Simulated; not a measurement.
# In3Pr3Au3, r2SCAN: a self-consistent calculation at fixed positions

Program: an electronic-structure code (development build), plane waves with its own PAW datasets. The cell is a known structure type with other elements put in, at an estimated volume. It was generated, and needn't be a real material.

## Input

Lengths are in Å, energies in eV and positions fractional. Keys for the starting density, mixing and convergence are left out.

```yaml
crystal:
  lattice:
    - [3.92402153, 6.79660335, 0.0]
    - [-3.92402153, 6.79660335, 0.0]
    - [0.0, 0.0, 4.03167558]
  atoms:
    - { symbol: In, position: [0.245, 0.755, 0.0] }
    - { symbol: In, position: [0.755, 0.0, 0.0] }
    - { symbol: In, position: [0.0, 0.245, 0.0] }
    - { symbol: Pr, position: [0.585, 0.415, 0.5] }
    - { symbol: Pr, position: [0.415, 0.0, 0.5] }
    - { symbol: Pr, position: [0.0, 0.585, 0.5] }
    - { symbol: Au, position: [0.0, 0.0, 0.5] }
    - { symbol: Au, position: [0.3333, 0.3334, 0.0] }
    - { symbol: Au, position: [0.6667, 0.6666, 0.0] }
kpoints:
  mp_grid: { grid: [3, 3, 5], shift: [0.0, 0.0, 0.5] }
magnetization:
  spin_polarized: false
scf:
  occupations: { method: fermi_dirac }
  lower_state_search: standard
hamiltonian:
  pseudopotentials: { kind: paw }
  xc: r2scan
basis:
  ecutwfc: 500
```

## Result

- Free energy: -77175.0234 eV per cell, -8575.0026 eV per atom (its zero depends on the PAW datasets)
- Energy extrapolated to zero smearing: -77174.4823 eV per cell
- Valence electrons: 135
- k-points at the start of the run: 23 (the crystal's symmetry wasn't imposed)
- Spin: not polarised

Electrons near each atom are the smooth valence density's integral over a sphere (radii in Å: In 1.40, Pr 1.40, Au 1.40). The spheres may overlap, only waves up to 11 Å⁻¹ are summed, and the values aren't ionic charges.

| Atom | Electrons |
|---|---|
| In 1 | 11.56 |
| In 2 | 11.56 |
| In 3 | 11.56 |
| Pr 4 | 10.39 |
| Pr 5 | 10.39 |
| Pr 6 | 10.39 |
| Au 7 | 18.04 |
| Au 8 | 17.97 |
| Au 9 | 17.97 |

Long-wave Fourier components of the smooth valence density, as its integral over the cell times exp(-iG·r), in electrons:

| h k l | d, Å | Re | Im |
|---|---|---|---|
| 0 1 0 | 6.797 | 4.46 | 0.00 |
| 1 0 0 | 6.797 | 4.47 | 0.00 |
| 1 1 0 | 6.797 | 4.47 | 0.00 |
| 0 0 1 | 4.032 | 19.2 | 0.00 |
| 1 -1 0 | 3.924 | 24.6 | 3.49 |
| 1 2 0 | 3.924 | 24.6 | 3.49 |
| 2 1 0 | 3.924 | 24.6 | -3.49 |
| 0 1 1 | 3.467 | -12.5 | 0.00 |
| 0 1 -1 | 3.467 | -12.5 | 0.00 |
| 1 0 1 | 3.467 | -12.5 | 0.00 |
| 1 0 -1 | 3.467 | -12.5 | 0.00 |
| 1 1 1 | 3.467 | -12.5 | 0.00 |
| 1 1 -1 | 3.467 | -12.5 | 0.00 |
| 0 2 0 | 3.398 | 4.40 | 0.00 |

This state isn't known to be the ground state.
